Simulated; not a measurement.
# PbHg4As3, HSE06: a self-consistent calculation at fixed positions

Program: an electronic-structure code (development build), plane waves with its own PAW datasets. The cell is a known structure type with other elements put in, at an estimated volume. It was generated, and needn't be a real material.

## Input

Lengths are in Å, energies in eV and positions fractional. Keys for the starting density, mixing and convergence are left out.

```yaml
crystal:
  lattice:
    - [4.381419, 0.0, 0.0]
    - [-2.19071, 3.794423, 0.0]
    - [-2.19071, 1.264808, 12.057254]
  atoms:
    - { symbol: Pb, position: [0.5, 0.5, 0.5] }
    - { symbol: Hg, position: [0.08647, 0.91353, 0.25941] }
    - { symbol: Hg, position: [0.91353, 0.08647, 0.74059] }
    - { symbol: Hg, position: [0.30242, 0.69758, 0.90726] }
    - { symbol: Hg, position: [0.69758, 0.30242, 0.09274] }
    - { symbol: As, position: [0.231, 0.769, 0.693] }
    - { symbol: As, position: [0.769, 0.231, 0.307] }
    - { symbol: As, position: [0.0, 0.0, 0.0] }
kpoints:
  mp_grid: { grid: [3, 3, 1], shift: [0, 0, 0] }
magnetization:
  spin_polarized: false
scf:
  occupations: { method: fermi_dirac }
hamiltonian:
  pseudopotentials: { kind: paw }
  xc: hse06
basis:
  ecutwfc: 420
```

## Result

The hybrid ran on the mesh above. Its free energy and density were then corrected to a 5×5×2 mesh, by adding the change that a PBE run showed between the two meshes.

- Free energy: -81746.4638 eV per cell, -10218.3080 eV per atom (its zero depends on the PAW datasets)
- Valence electrons: 139
- k-points at the start of the run: 4
- Spin: not polarised

Electrons near each atom are the smooth valence density's integral over a sphere (radii in Å: Pb 1.40, Hg 1.40, As 1.40). The spheres may overlap, only waves up to 11 Å⁻¹ are summed, and the values aren't ionic charges.

| Atom | Electrons |
|---|---|
| Pb 1 | 11.76 |
| Hg 2 | 18.68 |
| Hg 3 | 18.68 |
| Hg 4 | 18.65 |
| Hg 5 | 18.65 |
| As 6 | 14.14 |
| As 7 | 14.14 |
| As 8 | 14.04 |

Long-wave Fourier components of the smooth valence density, as its integral over the cell times exp(-iG·r), in electrons:

| h k l | d, Å | Re | Im |
|---|---|---|---|
| 0 0 1 | 12.057 | 21.0 | 0.00 |
| 0 0 2 | 6.029 | -16.3 | 0.00 |
| 0 0 3 | 4.019 | 23.1 | 0.00 |
| 1 0 0 | 3.774 | 20.7 | 0.00 |
| 1 -1 -1 | 3.774 | 20.7 | 0.00 |
| 0 1 0 | 3.774 | 20.7 | 0.00 |
| 0 1 1 | 3.714 | -11.3 | 0.00 |
| 1 0 -1 | 3.714 | -11.3 | 0.00 |
| 1 -1 0 | 3.714 | -11.2 | 0.00 |
| 1 0 1 | 3.499 | 30.2 | 0.00 |
| 0 1 -1 | 3.499 | 30.2 | 0.00 |
| 1 -1 -2 | 3.499 | 30.2 | 0.00 |
| 0 1 2 | 3.360 | -37.3 | 0.00 |
| 1 0 -2 | 3.360 | -37.3 | 0.00 |

This state isn't known to be the ground state.
